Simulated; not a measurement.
# Sr4Cd2Pt4, r2SCAN0: a self-consistent calculation at fixed positions

Program: an electronic-structure code (development build), plane waves with its own PAW datasets. The cell is a known structure type with other elements put in, at an estimated volume. It was generated, and needn't be a real material.

## Input

Lengths are in Å, energies in eV and positions fractional. Keys for the starting density, mixing and convergence are left out.

```yaml
crystal:
  lattice:
    - [4.371051, 0.0, 0.0]
    - [2.185526, -8.309707, 0.0]
    - [0.0, 0.0, -7.460744]
  atoms:
    - { symbol: Sr, position: [0.29708, 0.40584, 0.39476] }
    - { symbol: Sr, position: [0.70292, 0.59416, 0.89476] }
    - { symbol: Sr, position: [0.46603, 0.06794, 0.73448] }
    - { symbol: Sr, position: [0.53397, 0.93206, 0.23448] }
    - { symbol: Cd, position: [0.09575, 0.8085, 0.57788] }
    - { symbol: Cd, position: [0.90425, 0.1915, 0.07788] }
    - { symbol: Pt, position: [0.06294, 0.87412, 0.94128] }
    - { symbol: Pt, position: [0.93706, 0.12588, 0.44128] }
    - { symbol: Pt, position: [0.32509, 0.34982, 0.98596] }
    - { symbol: Pt, position: [0.67491, 0.65018, 0.48596] }
kpoints:
  mp_grid: { grid: [3, 1, 2], shift: [0, 0, 0] }
magnetization:
  spin_polarized: false
scf:
  occupations: { method: fermi_dirac, width: 0.0488 }
hamiltonian:
  pseudopotentials: { kind: paw }
  xc: r2scan0
basis:
  ecutwfc: 500
```

## Result

The hybrid ran on the mesh above. Its free energy and density were then corrected to a 4×2×3 mesh, by adding the change that an r2SCAN run showed between the two meshes.

- Free energy: -80894.8086 eV per cell, -8089.4809 eV per atom (its zero depends on the PAW datasets)
- Valence electrons: 152
- k-points at the start of the run: 4
- Spin: not polarised

Electrons near each atom are the smooth valence density's integral over a sphere (radii in Å: Sr 1.40, Cd 1.40, Pt 1.40). The spheres may overlap, only waves up to 11 Å⁻¹ are summed, and the values aren't ionic charges.

| Atom | Electrons |
|---|---|
| Sr 1 | 8.03 |
| Sr 2 | 8.03 |
| Sr 3 | 8.07 |
| Sr 4 | 8.07 |
| Cd 5 | 18.93 |
| Cd 6 | 18.93 |
| Pt 7 | 17.06 |
| Pt 8 | 17.06 |
| Pt 9 | 17.11 |
| Pt 10 | 17.11 |

Long-wave Fourier components of the smooth valence density, as its integral over the cell times exp(-iG·r), in electrons:

| h k l | d, Å | Re | Im |
|---|---|---|---|
| 0 1 0 | 8.310 | 18.9 | 0.00 |
| 0 1 1 | 5.551 | -20.2 | -26.3 |
| 0 1 -1 | 5.551 | 20.2 | -26.3 |
| 1 1 0 | 4.227 | 23.6 | 0.00 |
| 1 0 0 | 4.227 | 23.6 | 0.00 |
| 0 2 0 | 4.155 | -19.6 | 0.00 |
| 0 0 2 | 3.730 | 53.5 | 5.79 |
| 1 0 1 | 3.678 | 9.37 | -8.29 |
| 1 0 -1 | 3.678 | -9.37 | -8.29 |
| 1 1 1 | 3.678 | -9.39 | 8.28 |
| 1 1 -1 | 3.678 | 9.39 | 8.28 |
| 0 2 1 | 3.630 | -5.96 | 22.9 |
| 0 2 -1 | 3.630 | 5.96 | 22.9 |
| 1 2 0 | 3.432 | 26.3 | 0.00 |

This state isn't known to be the ground state.
